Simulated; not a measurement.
# Co2Sb2Se2, a composed functional: a self-consistent calculation at fixed positions

Program: an electronic-structure code (development build), plane waves with its own PAW datasets. The cell is a known structure type with other elements put in, then strained and with its atoms displaced. It was generated, and needn't be a real material.

## Input

Lengths are in Å, energies in eV and positions fractional. Keys for the starting density, mixing and convergence are left out.

```yaml
crystal:
  lattice:
    - [5.043727, 0.038632, 0.077643]
    - [0.046393, 6.096905, -0.053662]
    - [0.057488, -0.033085, 3.597464]
  atoms:
    - { symbol: Co, position: [0.298064, 0.99755, 0.050753] }
    - { symbol: Co, position: [0.728086, 0.553921, 0.51797] }
    - { symbol: Sb, position: [0.003562, 0.332256, 0.981369] }
    - { symbol: Sb, position: [0.957159, 0.835385, 0.540081] }
    - { symbol: Se, position: [0.378339, 0.623383, 0.034651] }
    - { symbol: Se, position: [0.538779, 0.122833, 0.553473] }
kpoints:
  mp_grid: { grid: [2, 2, 3], shift: [0, 0, 0] }
magnetization:
  spin_polarized: false
scf:
  occupations: { method: fermi_dirac }
hamiltonian:
  pseudopotentials: { kind: paw }
  xc: { exchange: pbe, correlation: pbe, exx: { coeff: 0.203 } }
basis:
  ecutwfc: 420
```

## Result

The hybrid ran on the mesh above. Its free energy and density were then corrected to a 4×3×5 mesh, by adding the change that a PBE run showed between the two meshes.

- Free energy: -34163.1237 eV per cell, -5693.8539 eV per atom (its zero depends on the PAW datasets)
- Valence electrons: 96
- k-points at the start of the run: 8
- Spin: not polarised

Electrons near each atom are the smooth valence density's integral over a sphere (radii in Å: Co 1.39, Sb 1.40, Se 1.40). The spheres may overlap, only waves up to 11 Å⁻¹ are summed, and the values aren't ionic charges.

| Atom | Electrons |
|---|---|
| Co 1 | 17.12 |
| Co 2 | 17.13 |
| Sb 3 | 13.14 |
| Sb 4 | 13.41 |
| Se 5 | 15.19 |
| Se 6 | 15.16 |

Long-wave Fourier components of the smooth valence density, as its integral over the cell times exp(-iG·r), in electrons:

| h k l | d, Å | Re | Im |
|---|---|---|---|
| 0 1 0 | 6.096 | 1.13 | 5.40 |
| 1 0 0 | 5.041 | -6.13 | -2.69 |
| 1 1 0 | 3.915 | -3.66 | -15.9 |
| 1 -1 0 | 3.855 | -5.67 | -17.8 |
| 0 0 1 | 3.596 | -0.02 | 2.28 |
| 0 1 -1 | 3.122 | -2.68 | -4.21 |
| 0 1 1 | 3.072 | 2.89 | -5.01 |
| 0 2 0 | 3.048 | 14.4 | -14.1 |
| 1 0 1 | 2.972 | -7.32 | -33.7 |
| 1 0 -1 | 2.885 | 8.96 | -37.7 |
| 1 -1 1 | 2.678 | -7.70 | 26.5 |
| 1 1 1 | 2.665 | 1.72 | -24.7 |
| 1 1 -1 | 2.632 | 14.0 | -18.3 |
| 1 2 0 | 2.627 | -11.1 | 27.8 |

This state isn't known to be the ground state.
